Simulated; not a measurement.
# F6Rb2CsCr, r2SCAN: a self-consistent calculation at fixed positions

Program: an electronic-structure code (development build), plane waves with its own PAW datasets. The cell is a known structure type with other elements put in, then strained and with its atoms displaced. It was generated, and needn't be a real material.

## Input

Lengths are in Å, energies in eV and positions fractional. Keys for the starting density, mixing and convergence are left out.

```yaml
crystal:
  lattice:
    - [0.06388, 4.632615, 4.600118]
    - [4.654208, 0.004125, 4.659873]
    - [4.606355, 4.644516, 0.051978]
  atoms:
    - { symbol: F, position: [0.784831, 0.237467, 0.206305] }
    - { symbol: F, position: [0.205291, 0.807412, 0.201943] }
    - { symbol: F, position: [0.206959, 0.752275, 0.77466] }
    - { symbol: F, position: [0.777587, 0.214182, 0.768347] }
    - { symbol: F, position: [0.192987, 0.219229, 0.814046] }
    - { symbol: F, position: [0.782668, 0.784846, 0.214087] }
    - { symbol: Rb, position: [0.233449, 0.247464, 0.23662] }
    - { symbol: Rb, position: [0.73625, 0.751332, 0.768926] }
    - { symbol: Cs, position: [0.531536, 0.474413, 0.497268] }
    - { symbol: Cr, position: [0.014769, 0.997198, 0.994759] }
kpoints:
  mp_grid: { grid: [4, 4, 4], shift: [0.5, 0.0, 0.0] }
magnetization:
  spin_polarized: false
scf:
  occupations: { method: fermi_dirac }
  lower_state_search: "off"
hamiltonian:
  pseudopotentials: { kind: paw }
  xc: r2scan
basis:
  ecutwfc: 500
```

## Result

- Free energy: -20491.8084 eV per cell, -2049.1808 eV per atom (its zero depends on the PAW datasets)
- Energy extrapolated to zero smearing: -20491.6085 eV per cell
- Valence electrons: 83
- k-points at the start of the run: 32
- Spin: not polarised

Electrons near each atom are the smooth valence density's integral over a sphere (radii in Å: F 0.96, Rb 1.40, Cs 1.40, Cr 1.40). The spheres may overlap, only waves up to 11 Å⁻¹ are summed, and the values aren't ionic charges.

| Atom | Electrons |
|---|---|
| F 1 | 6.72 |
| F 2 | 6.74 |
| F 3 | 6.70 |
| F 4 | 6.72 |
| F 5 | 6.74 |
| F 6 | 6.71 |
| Rb 7 | 7.43 |
| Rb 8 | 7.43 |
| Cs 9 | 6.84 |
| Cr 10 | 13.68 |

Long-wave Fourier components of the smooth valence density, as its integral over the cell times exp(-iG·r), in electrons:

| h k l | d, Å | Re | Im |
|---|---|---|---|
| 1 1 1 | 5.373 | 8.31 | -0.29 |
| 0 1 0 | 5.366 | 13.0 | -1.04 |
| 0 0 1 | 5.292 | 16.6 | 0.33 |
| 1 0 0 | 5.274 | 15.7 | 0.71 |
| 1 0 1 | 4.636 | 18.7 | -3.35 |
| 1 1 0 | 4.603 | 18.7 | -2.41 |
| 0 1 1 | 4.597 | 17.6 | -0.41 |
| 1 2 1 | 3.293 | 11.7 | -0.13 |
| 1 1 2 | 3.270 | 11.8 | -4.66 |
| 0 1 -1 | 3.269 | 13.8 | 1.10 |
| 2 1 1 | 3.264 | 12.2 | -0.76 |
| 1 -1 0 | 3.259 | 12.5 | -1.56 |
| 1 0 -1 | 3.214 | 13.6 | -2.57 |
| 2 1 2 | 2.800 | 3.62 | -1.55 |

This state isn't known to be the ground state.
